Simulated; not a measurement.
# Tm4Hg4, PBE: a self-consistent calculation at fixed positions

Program: an electronic-structure code (development build), plane waves with its own PAW datasets. The cell is strained, with displaced atoms. It was generated, and needn't be a real material.

## Input

Lengths are in Å, energies in eV and positions fractional. Keys for the starting density, mixing and convergence are left out.

```yaml
crystal:
  lattice:
    - [3.652113, 3.587362, -3.592526]
    - [-3.651398, 3.610006, 3.615884]
    - [3.613768, 0.012037, 3.566217]
  atoms:
    - { symbol: Tm, position: [0.2403, 0.242913, 0.500283], spin: 2.0 }
    - { symbol: Tm, position: [0.762907, 0.772091, 0.506174], spin: 2.0 }
    - { symbol: Tm, position: [0.497998, 0.999345, 0.986406], spin: 2.0 }
    - { symbol: Tm, position: [0.982435, 0.501222, 0.988633], spin: 2.0 }
    - { symbol: Hg, position: [0.007045, 0.002153, 0.003588] }
    - { symbol: Hg, position: [0.51026, 0.499394, 0.007322] }
    - { symbol: Hg, position: [0.755724, 0.236026, 0.484762] }
    - { symbol: Hg, position: [0.254957, 0.750203, 0.489536] }
kpoints:
  mp_grid: { grid: [3, 3, 4], shift: [0.0, 0.0, 0.5] }
magnetization:
  spin_polarized: true
scf:
  occupations: { method: fermi_dirac }
hamiltonian:
  pseudopotentials: { kind: paw }
  xc: pbe
basis:
  ecutwfc: 420
```

## Result

- Free energy: -106904.4351 eV per cell, -13363.0544 eV per atom (its zero depends on the PAW datasets)
- Energy extrapolated to zero smearing: -106903.9903 eV per cell
- Valence electrons: 172
- k-points at the start of the run: 18
- Spin: collinear
- Total spin moment of the cell: about 5.3 μB

Electrons near each atom are the smooth valence density's integral over a sphere (radii in Å: Tm 1.40, Hg 1.40). The spheres may overlap, only waves up to 11 Å⁻¹ are summed, and the values aren't ionic charges. The spin moments are the program's own, from other spheres that don't overlap.

| Atom | Electrons | Spin moment, μB |
|---|---|---|
| Tm 1 | 20.86 | 1.32 |
| Tm 2 | 20.89 | 1.32 |
| Tm 3 | 20.86 | 1.32 |
| Tm 4 | 20.86 | 1.32 |
| Hg 5 | 18.82 | 0.00 |
| Hg 6 | 18.76 | 0.00 |
| Hg 7 | 18.79 | 0.00 |
| Hg 8 | 18.80 | 0.00 |

Long-wave Fourier components of the smooth valence density, as the integral over the cell of the density times exp(-iG·r), in electrons:

| h k l | d, Å | Re | Im |
|---|---|---|---|
| 0 1 0 | 5.905 | 5.30 | -0.17 |
| 1 0 0 | 5.880 | 2.88 | 2.31 |
| 1 -1 0 | 5.130 | 0.20 | -0.11 |
| 0 0 1 | 5.077 | -0.02 | 0.02 |
| 1 0 1 | 3.865 | -2.98 | 2.25 |
| 0 1 -1 | 3.857 | -3.48 | -0.55 |
| 0 1 1 | 3.842 | -5.71 | 0.59 |
| 1 0 -1 | 3.821 | -2.36 | 1.98 |
| 1 -1 1 | 3.633 | -11.7 | -7.81 |
| 1 1 0 | 3.599 | -11.5 | -1.53 |
| 1 -1 -1 | 3.585 | -12.3 | -6.38 |
| 1 -2 0 | 3.095 | 1.15 | 3.23 |
| 2 -1 0 | 3.084 | 0.83 | -2.36 |
| 0 2 0 | 2.952 | 0.85 | 0.42 |

This state isn't known to be the ground state. An open f shell has many self-consistent states, and a run often ends in a higher one.
